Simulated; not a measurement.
# PbGeSe4Li2, a composed functional: a self-consistent calculation at fixed positions

Program: an electronic-structure code (development build), plane waves with its own PAW datasets. The cell is a known structure type with other elements put in, then strained and with its atoms displaced. It was generated, and needn't be a real material.

## Input

Lengths are in Å, energies in eV and positions fractional. Keys for the starting density, mixing and convergence are left out.

```yaml
crystal:
  lattice:
    - [-3.416616, 3.416831, 4.222054]
    - [3.358674, -3.45521, 4.205611]
    - [3.375887, 3.414481, -4.25431]
  atoms:
    - { symbol: Pb, position: [0.972698, 0.011419, 0.987811] }
    - { symbol: Ge, position: [0.49466, 0.488722, 0.995647] }
    - { symbol: Se, position: [0.471161, 0.497876, 0.626559] }
    - { symbol: Se, position: [0.531841, 0.179814, 0.022897] }
    - { symbol: Se, position: [0.88238, 0.880315, 0.393542] }
    - { symbol: Se, position: [0.109671, 0.523958, 0.003079] }
    - { symbol: Li, position: [0.781241, 0.223547, 0.514806] }
    - { symbol: Li, position: [0.241765, 0.740283, 0.445794] }
kpoints:
  mp_grid: { grid: [4, 4, 4], shift: [0.0, 0.5, 0.5] }
magnetization:
  spin_polarized: false
scf:
  occupations: { method: fermi_dirac }
  lower_state_search: "off"
hamiltonian:
  pseudopotentials: { kind: paw }
  xc: { exchange: r2scan, correlation: pbesol }
basis:
  ecutwfc: 500
```

## Result

- Free energy: -38597.0147 eV per cell, -4824.6268 eV per atom (its zero depends on the PAW datasets)
- Energy extrapolated to zero smearing: -38597.0147 eV per cell
- Valence electrons: 98
- k-points at the start of the run: 32
- Spin: not polarised

Electrons near each atom are the smooth valence density's integral over a sphere (radii in Å: Pb 1.40, Ge 1.40, Se 1.40, Li 1.40). The spheres may overlap, only waves up to 11 Å⁻¹ are summed, and the values aren't ionic charges.

| Atom | Electrons |
|---|---|
| Pb 1 | 11.71 |
| Ge 2 | 13.28 |
| Se 3 | 15.10 |
| Se 4 | 15.32 |
| Se 5 | 15.14 |
| Se 6 | 15.13 |
| Li 7 | 2.90 |
| Li 8 | 2.95 |

Long-wave Fourier components of the smooth valence density, as its integral over the cell times exp(-iG·r), in electrons:

| h k l | d, Å | Re | Im |
|---|---|---|---|
| 0 1 -1 | 5.331 | -12.9 | -3.00 |
| 1 0 -1 | 5.297 | -9.82 | 3.58 |
| 1 0 0 | 5.282 | -6.88 | 2.18 |
| 0 1 0 | 5.224 | -12.5 | -2.75 |
| 1 -1 0 | 4.825 | 24.6 | 1.10 |
| 0 0 1 | 4.767 | 24.4 | -0.38 |
| 1 1 -1 | 4.213 | -13.3 | 2.57 |
| 1 -1 1 | 3.415 | -15.6 | -0.09 |
| 1 -1 -1 | 3.367 | -9.62 | -7.17 |
| 1 1 -2 | 3.183 | 16.4 | 30.3 |
| 2 0 -1 | 3.179 | 22.2 | -31.3 |
| 0 2 -1 | 3.168 | 10.7 | -29.8 |
| 1 1 0 | 3.131 | 23.0 | 34.7 |
| 1 -2 1 | 2.879 | 10.2 | -16.5 |

This state isn't known to be the ground state.
